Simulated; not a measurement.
# Be, r2SCAN: a self-consistent calculation at fixed positions

Program: an electronic-structure code (development build), plane waves with its own PAW datasets. The cell is a known structure type with other elements put in, at an estimated volume. It was generated, and needn't be a real material.

## Input

Lengths are in Å, energies in eV and positions fractional. Keys for the starting density, mixing and convergence are left out.

```yaml
crystal:
  lattice:
    - [0.0, 1.560039, 1.560039]
    - [1.560039, 0.0, 1.560039]
    - [1.560039, 1.560039, 0.0]
  atoms:
    - { symbol: Be, position: [0.0, 0.0, 0.0] }
kpoints:
  mp_grid: { grid: [10, 10, 10], shift: [0.0, 0.0, 0.0] }
magnetization:
  spin_polarized: false
scf:
  occupations: { method: fermi_dirac }
  lower_state_search: "off"
hamiltonian:
  pseudopotentials: { kind: paw }
  xc: r2scan
basis:
  ecutwfc: 500
```

## Result

- Free energy: -93.2416 eV per cell, -93.2416 eV per atom (its zero depends on the PAW datasets)
- Energy extrapolated to zero smearing: -93.2406 eV per cell
- Valence electrons: 2
- k-points at the start of the run: 47
- Spin: not polarised

Electrons near each atom are the smooth valence density's integral over a sphere (radii in Å: Be 1.31). The spheres may overlap, only waves up to 11 Å⁻¹ are summed, and the values aren't ionic charges.

| Atom | Electrons |
|---|---|
| Be 1 | 2.50 |

Long-wave Fourier components of the smooth valence density, as its integral over the cell times exp(-iG·r), in electrons:

| h k l | d, Å | Re | Im |
|---|---|---|---|
| 0 0 1 | 1.801 | -0.03 | 0.00 |
| 0 1 0 | 1.801 | -0.03 | 0.00 |
| 1 0 0 | 1.801 | -0.03 | 0.00 |
| 1 1 1 | 1.801 | -0.03 | 0.00 |
| 0 1 1 | 1.560 | -0.06 | 0.00 |
| 1 0 1 | 1.560 | -0.06 | 0.00 |
| 1 1 0 | 1.560 | -0.06 | 0.00 |
| 0 1 -1 | 1.103 | -0.03 | 0.00 |
| 1 0 -1 | 1.103 | -0.03 | 0.00 |
| 1 1 2 | 1.103 | -0.03 | 0.00 |
| 1 2 1 | 1.103 | -0.03 | 0.00 |
| 1 -1 0 | 1.103 | -0.03 | 0.00 |
| 2 1 1 | 1.103 | -0.03 | 0.00 |

This state isn't known to be the ground state.
